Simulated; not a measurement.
# Zn8Br4ClN3, r2SCAN: a self-consistent calculation at fixed positions

Program: an electronic-structure code (development build), plane waves with its own PAW datasets. The cell is a crystal's, with a point defect. It was generated, and needn't be a real material.

## Input

Lengths are in Å, energies in eV and positions fractional. Keys for the starting density, mixing and convergence are left out.

```yaml
crystal:
  lattice:
    - [6.49575, -0.097453, 0.010439]
    - [-0.117413, 7.739836, -0.005016]
    - [0.010104, -0.00403, 6.180382]
  atoms:
    - { symbol: Zn, position: [0.393491, 0.349551, 0.673288] }
    - { symbol: Zn, position: [0.633133, 0.687009, 0.160956] }
    - { symbol: Zn, position: [0.123175, 0.817837, 0.176791] }
    - { symbol: Zn, position: [0.889312, 0.157941, 0.66218] }
    - { symbol: Zn, position: [0.05238, 0.442931, 0.303736] }
    - { symbol: Zn, position: [0.969298, 0.539823, 0.814295] }
    - { symbol: Zn, position: [0.490991, 0.955112, 0.795447] }
    - { symbol: Zn, position: [0.56231, 0.03765, 0.281023] }
    - { symbol: Br, position: [0.587296, 0.630392, 0.655581] }
    - { symbol: Br, position: [0.404624, 0.400762, 0.148721] }
    - { symbol: Br, position: [0.917861, 0.123697, 0.049821] }
    - { symbol: Br, position: [0.065482, 0.861296, 0.587606] }
    - { symbol: Cl, position: [0.109544, 0.403932, 0.622762] }
    - { symbol: "N", position: [0.95307, 0.643582, 0.121335] }
    - { symbol: "N", position: [0.437854, 0.886749, 0.134758] }
    - { symbol: "N", position: [0.58641, 0.140313, 0.600634] }
kpoints:
  mp_grid: { grid: [3, 3, 3], shift: [0.0, 0.0, 0.0] }
magnetization:
  spin_polarized: false
scf:
  occupations: { method: gaussian, width: 0.0552 }
  lower_state_search: "off"
hamiltonian:
  pseudopotentials: { kind: paw }
  xc: r2scan
total_charge: 1
basis:
  ecutwfc: 500
```

## Result

- Free energy: -40021.5805 eV per cell, -2501.3488 eV per atom (its zero depends on the PAW datasets)
- Energy extrapolated to zero smearing: -40021.5768 eV per cell
- Valence electrons: 145
- k-points at the start of the run: 14
- Spin: not polarised

Electrons near each atom are the smooth valence density's integral over a sphere (radii in Å: Zn 1.40, Br 1.40, Cl 1.28, N 1.02). The spheres may overlap, only waves up to 11 Å⁻¹ are summed, and the values aren't ionic charges.

| Atom | Electrons |
|---|---|
| Zn 1 | 11.66 |
| Zn 2 | 11.15 |
| Zn 3 | 11.66 |
| Zn 4 | 11.36 |
| Zn 5 | 11.52 |
| Zn 6 | 11.84 |
| Zn 7 | 11.19 |
| Zn 8 | 11.87 |
| Br 9 | 6.11 |
| Br 10 | 6.13 |
| Br 11 | 6.12 |
| Br 12 | 6.11 |
| Cl 13 | 7.06 |
| N 14 | 4.89 |
| N 15 | 4.94 |
| N 16 | 4.74 |

Long-wave Fourier components of the smooth valence density, as its integral over the cell times exp(-iG·r), in electrons:

| h k l | d, Å | Re | Im |
|---|---|---|---|
| 0 1 0 | 7.737 | -1.88 | 2.44 |
| 1 0 0 | 6.494 | 1.54 | 1.36 |
| 0 0 1 | 6.180 | 0.82 | 0.76 |
| 1 -1 0 | 5.050 | -21.3 | 9.17 |
| 1 1 0 | 4.902 | -23.1 | 8.71 |
| 0 1 -1 | 4.832 | -19.4 | 22.0 |
| 0 1 1 | 4.826 | 21.2 | 17.5 |
| 1 0 1 | 4.484 | -2.76 | 2.23 |
| 1 0 -1 | 4.470 | 2.09 | 2.45 |
| 1 -1 1 | 3.917 | -5.25 | -3.67 |
| 1 -1 -1 | 3.904 | 2.46 | -9.46 |
| 0 2 0 | 3.869 | 12.9 | 3.07 |
| 1 1 1 | 3.844 | -4.57 | -7.23 |
| 1 1 -1 | 3.837 | -2.18 | -12.5 |

This state isn't known to be the ground state.
